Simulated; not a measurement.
# W2Al2B, PBE +U with spin-orbit coupling: a self-consistent calculation at fixed positions

Program: an electronic-structure code (development build), plane waves with its own PAW datasets. The cell is a crystal's, with a point defect. It was generated, and needn't be a real material.

## Input

Lengths are in Å, energies in eV and positions fractional. Keys for the starting density, mixing and convergence are left out.

```yaml
crystal:
  lattice:
    - [3.129129, -0.038197, 0.062329]
    - [1.647517, -6.908978, 0.102837]
    - [-0.06039, 0.031976, -3.114783]
  atoms:
    - { symbol: W, position: [0.877501, 0.189193, 0.739824], spin: 1, spin_axis: [0.06483, -0.98667, -0.14928] }
    - { symbol: W, position: [0.142641, 0.816451, 0.249048], spin: 1, spin_axis: [0.06483, -0.98667, -0.14928] }
    - { symbol: Al, position: [0.28218, 0.407679, 0.240569] }
    - { symbol: Al, position: [0.772686, 0.57829, 0.714646] }
    - { symbol: B, position: [0.535418, 0.927649, 0.814035] }
kpoints:
  mp_grid: { grid: [6, 3, 6], shift: [0.5, 0.5, 0.0] }
magnetization:
  noncollinear: true
  spin_orbit: true
scf:
  occupations: { method: cold, width: 0.0116 }
hamiltonian:
  pseudopotentials: { kind: paw_fr }
  xc: pbe
  hubbard:
    projectors: all-electron-ortho-atomic
    sites: [{ species: W, l: d, u: 2.49, j: 0.51 }]
basis:
  ecutwfc: 420
```

## Result

- Free energy: -22043.8345 eV per cell, -4408.7669 eV per atom (its zero depends on the PAW datasets)
- Energy extrapolated to zero smearing: -22043.8345 eV per cell
- Valence electrons: 37
- k-points at the start of the run: 108
- Spin: spinor wavefunctions
- Total spin moment of the cell: about (0.1, -0.4, -0.2) μB

Electrons near each atom are the smooth valence density's integral over a sphere (radii in Å: W 1.40, Al 1.40, B 1.15). The spheres may overlap, only waves up to 11 Å⁻¹ are summed, and the values aren't ionic charges. The spin moments are the program's own, under a smooth weight round each atom that overlaps its neighbours', so an atom can show some of a neighbour's spin and they needn't add up to the total.

| Atom | Electrons | Spin moment (x, y, z), μB |
|---|---|---|
| W 1 | 12.46 | 0.06, -0.22, -0.12 |
| W 2 | 12.64 | -0.02, -0.03, -0.01 |
| Al 3 | 2.80 | 0.01, -0.03, -0.01 |
| Al 4 | 2.78 | 0.00, -0.01, 0.00 |
| B 5 | 3.06 | -0.01, -0.01, 0.00 |

Eigenvalues of the Hubbard occupation matrices (spin and orbital together):

- W 1 5d: 0.26 0.40 0.44 0.47 0.48 0.51 0.59 0.61 0.62 0.68
- W 2 5d: 0.38 0.40 0.44 0.45 0.48 0.50 0.58 0.59 0.61 0.62

Long-wave Fourier components of the smooth valence density, as its integral over the cell times exp(-iG·r), in electrons:

| h k l | d, Å | Re | Im |
|---|---|---|---|
| 0 1 0 | 6.887 | 8.00 | 0.79 |
| 0 2 0 | 3.444 | -9.92 | 1.87 |
| 0 0 1 | 3.112 | 0.06 | 1.30 |
| 1 1 0 | 3.065 | 12.1 | -1.42 |
| 1 0 0 | 3.034 | 8.54 | -0.34 |
| 0 1 -1 | 2.858 | -11.4 | -0.19 |
| 0 1 1 | 2.815 | 12.0 | 1.38 |
| 1 2 0 | 2.613 | 0.27 | -0.78 |
| 1 -1 0 | 2.556 | -5.70 | 0.79 |
| 0 2 -1 | 2.332 | -6.35 | 0.33 |
| 0 3 0 | 2.296 | -9.04 | 1.25 |
| 0 2 1 | 2.287 | 6.90 | 0.74 |
| 1 1 -1 | 2.232 | -3.87 | 0.95 |
| 1 0 -1 | 2.210 | 6.53 | 0.04 |

This state isn't known to be the ground state.
